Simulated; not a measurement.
# GdSi, a composed functional +U: a self-consistent calculation at fixed positions

Program: an electronic-structure code (development build), plane waves with its own PAW datasets. The cell is a known structure type with other elements put in, then strained and with its atoms displaced. It was generated, and needn't be a real material.

## Input

Lengths are in Å, energies in eV and positions fractional. Keys for the starting density, mixing and convergence are left out.

```yaml
crystal:
  lattice:
    - [0.060399, 2.835025, 2.916299]
    - [2.945623, -0.062676, 3.039374]
    - [2.889618, 2.902095, -0.006671]
  atoms:
    - { symbol: Gd, position: [0.990253, 0.00414, 0.996108] }
    - { symbol: Si, position: [0.491608, 0.504512, 0.491432] }
kpoints:
  mp_grid: { grid: [6, 5, 5], shift: [0.0, 0.5, 0.0] }
magnetization:
  spin_polarized: false
scf:
  occupations: { method: fermi_dirac }
hamiltonian:
  pseudopotentials: { kind: paw }
  xc: { exchange: r2scan, correlation: pbe }
  hubbard:
    projectors: all-electron-ortho-atomic
    sites: [{ species: Gd, l: f, u_eff: 6.38 }]
basis:
  ecutwfc: 500
```

## Result

- Free energy: -9975.4232 eV per cell, -4987.7116 eV per atom (its zero depends on the PAW datasets)
- Energy extrapolated to zero smearing: -9975.3784 eV per cell
- Valence electrons: 22
- k-points at the start of the run: 76
- Spin: not polarised

Electrons near each atom are the smooth valence density's integral over a sphere (radii in Å: Gd 1.40, Si 1.40). The spheres may overlap, only waves up to 11 Å⁻¹ are summed, and the values aren't ionic charges.

| Atom | Electrons |
|---|---|
| Gd 1 | 15.98 |
| Si 2 | 3.23 |

Eigenvalues of the Hubbard occupation matrices (for one spin):

- Gd 1 4f: 0.00 0.00 0.00 0.95 0.95 0.96 0.99

Long-wave Fourier components of the smooth valence density, as its integral over the cell times exp(-iG·r), in electrons:

| h k l | d, Å | Re | Im |
|---|---|---|---|
| 0 1 0 | 3.465 | 10.3 | -0.26 |
| 0 0 1 | 3.379 | 10.2 | 0.20 |
| 1 1 1 | 3.369 | 10.1 | 0.58 |
| 1 0 0 | 3.279 | 9.98 | 0.62 |
| 1 1 0 | 2.977 | 11.6 | 0.40 |
| 1 0 1 | 2.898 | 11.2 | 0.98 |
| 0 1 1 | 2.886 | 11.2 | 0.01 |
| 0 1 -1 | 2.124 | 7.40 | -0.38 |
| 1 2 1 | 2.115 | 7.35 | 0.25 |
| 1 1 2 | 2.048 | 6.95 | 0.59 |
| 1 -1 0 | 2.042 | 6.92 | 0.61 |
| 2 1 1 | 2.032 | 6.89 | 0.84 |
| 1 0 -1 | 2.032 | 6.93 | 0.25 |
| 1 2 0 | 1.828 | 5.95 | 0.05 |

This state isn't known to be the ground state.
